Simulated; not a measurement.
# Sc7Cu8, PBE: a self-consistent calculation at fixed positions

Program: an electronic-structure code (development build), plane waves with its own PAW datasets. The cell is a crystal's, with a point defect. It was generated, and needn't be a real material.

## Input

Lengths are in Å, energies in eV and positions fractional. Keys for the starting density, mixing and convergence are left out.

```yaml
crystal:
  lattice:
    - [3.372599, -3.29103, -3.244117]
    - [6.81317, 3.248654, 0.110348]
    - [0.097579, -3.223116, 6.517899]
  atoms:
    - { symbol: Sc, position: [0.985567, 0.749836, 0.254591] }
    - { symbol: Sc, position: [0.776226, 0.863454, 0.633238] }
    - { symbol: Sc, position: [0.504363, 0.013378, 0.000429] }
    - { symbol: Sc, position: [0.225769, 0.109474, 0.371491] }
    - { symbol: Sc, position: [0.007178, 0.247082, 0.744498] }
    - { symbol: Sc, position: [0.479433, 0.495969, 0.492474] }
    - { symbol: Sc, position: [0.26999, 0.622567, 0.871948] }
    - { symbol: Cu, position: [0.004034, 0.996858, 0.993229] }
    - { symbol: Cu, position: [0.982198, 0.496695, 0.502033] }
    - { symbol: Cu, position: [0.512714, 0.736941, 0.257742] }
    - { symbol: Cu, position: [0.761656, 0.132131, 0.395192] }
    - { symbol: Cu, position: [0.512194, 0.250233, 0.750858] }
    - { symbol: Cu, position: [0.229065, 0.369487, 0.133594] }
    - { symbol: Cu, position: [0.761195, 0.63086, 0.868311] }
    - { symbol: Cu, position: [0.261092, 0.883993, 0.612086] }
kpoints:
  mp_grid: { grid: [4, 3, 3], shift: [0.0, 0.5, 0.0] }
magnetization:
  spin_polarized: false
scf:
  occupations: { method: fermi_dirac }
  lower_state_search: "off"
hamiltonian:
  pseudopotentials: { kind: paw }
  xc: pbe
basis:
  ecutwfc: 420
```

## Result

- Free energy: -67953.6422 eV per cell, -4530.2428 eV per atom (its zero depends on the PAW datasets)
- Energy extrapolated to zero smearing: -67953.4346 eV per cell
- Valence electrons: 229
- k-points at the start of the run: 19
- Spin: not polarised

Electrons near each atom are the smooth valence density's integral over a sphere (radii in Å: Sc 1.40, Cu 1.40). The spheres may overlap, only waves up to 11 Å⁻¹ are summed, and the values aren't ionic charges.

| Atom | Electrons |
|---|---|
| Sc 1 | 9.44 |
| Sc 2 | 9.48 |
| Sc 3 | 9.40 |
| Sc 4 | 9.50 |
| Sc 5 | 9.46 |
| Sc 6 | 9.45 |
| Sc 7 | 9.37 |
| Cu 8 | 18.43 |
| Cu 9 | 18.44 |
| Cu 10 | 18.39 |
| Cu 11 | 18.42 |
| Cu 12 | 18.38 |
| Cu 13 | 18.33 |
| Cu 14 | 18.40 |
| Cu 15 | 18.53 |

Long-wave Fourier components of the smooth valence density, as its integral over the cell times exp(-iG·r), in electrons:

| h k l | d, Å | Re | Im |
|---|---|---|---|
| 0 1 0 | 7.215 | 6.58 | 5.54 |
| 0 0 1 | 7.011 | -11.6 | 8.19 |
| 1 0 0 | 5.375 | 5.32 | -5.01 |
| 0 1 -1 | 5.314 | -0.33 | 5.81 |
| 1 1 0 | 4.932 | -6.01 | 0.67 |
| 0 1 1 | 4.784 | 8.68 | 2.97 |
| 1 0 -1 | 4.779 | 8.53 | -5.32 |
| 1 1 -1 | 4.656 | -7.79 | 3.43 |
| 1 0 1 | 3.888 | -7.96 | -7.83 |
| 1 -1 0 | 3.877 | 8.78 | 4.05 |
| 1 1 1 | 3.609 | -8.09 | 11.7 |
| 0 2 0 | 3.608 | -1.25 | -9.43 |
| 1 -1 -1 | 3.539 | -0.99 | 9.33 |
| 0 0 2 | 3.505 | 2.12 | 9.86 |

This state isn't known to be the ground state.
